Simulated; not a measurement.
# Ni3ZnN, PBE0: a self-consistent calculation at fixed positions

Program: an electronic-structure code (development build), plane waves with its own PAW datasets. The cell is a known structure type with other elements put in, at an estimated volume. It was generated, and needn't be a real material.

## Input

Lengths are in Å, energies in eV and positions fractional. Keys for the starting density, mixing and convergence are left out.

```yaml
crystal:
  lattice:
    - [3.762768, 0.0, 0.0]
    - [0.0, 3.762768, 0.0]
    - [0.0, 0.0, 3.762768]
  atoms:
    - { symbol: Ni, position: [0.0, 0.5, 0.5], spin: 2.0 }
    - { symbol: Ni, position: [0.5, 0.0, 0.5], spin: 2.0 }
    - { symbol: Ni, position: [0.5, 0.5, 0.0], spin: 2.0 }
    - { symbol: Zn, position: [0.0, 0.0, 0.0] }
    - { symbol: "N", position: [0.5, 0.5, 0.5] }
kpoints:
  mp_grid: { grid: [5, 5, 5], shift: [0, 0, 0] }
magnetization:
  spin_polarized: true
scf:
  occupations: { method: methfessel_paxton, width: 0.0337 }
hamiltonian:
  pseudopotentials: { kind: paw }
  xc: pbe0
basis:
  ecutwfc: 420
```

## Result

- Free energy: -21217.2284 eV per cell, -4243.4457 eV per atom (its zero depends on the PAW datasets)
- Energy extrapolated to zero smearing: -21217.2284 eV per cell
- Valence electrons: 71
- k-points at the start of the run: 10
- Spin: collinear
- Total spin moment of the cell: about 1.1 μB

Electrons near each atom are the smooth valence density's integral over a sphere (radii in Å: Ni 1.38, Zn 1.40, N 1.02). The spheres may overlap, only waves up to 11 Å⁻¹ are summed, and the values aren't ionic charges. The spin moments are the program's own, from other spheres that don't overlap.

| Atom | Electrons | Spin moment, μB |
|---|---|---|
| Ni 1 | 18.36 | -0.07 |
| Ni 2 | 18.31 | 0.56 |
| Ni 3 | 18.31 | 0.56 |
| Zn 4 | 11.36 | 0.00 |
| N 5 | 5.23 | 0.11 |

Long-wave Fourier components of the smooth valence density, as its integral over the cell times exp(-iG·r), in electrons:

| h k l | d, Å | Re | Im |
|---|---|---|---|
| 0 0 1 | 3.763 | -9.39 | 0.00 |
| 0 1 0 | 3.763 | -9.39 | 0.00 |
| 1 0 0 | 3.763 | -9.27 | 0.00 |
| 0 1 1 | 2.661 | -1.98 | 0.00 |
| 0 1 -1 | 2.661 | -1.98 | 0.00 |
| 1 0 1 | 2.661 | -2.04 | 0.00 |
| 1 0 -1 | 2.661 | -2.04 | 0.00 |
| 1 1 0 | 2.661 | -2.04 | 0.00 |
| 1 -1 0 | 2.661 | -2.04 | 0.00 |
| 1 1 1 | 2.172 | 38.1 | 0.00 |
| 1 1 -1 | 2.172 | 38.1 | 0.00 |
| 1 -1 1 | 2.172 | 38.1 | 0.00 |
| 1 -1 -1 | 2.172 | 38.1 | 0.00 |
| 0 0 2 | 1.881 | 37.9 | 0.00 |

This state isn't known to be the ground state.
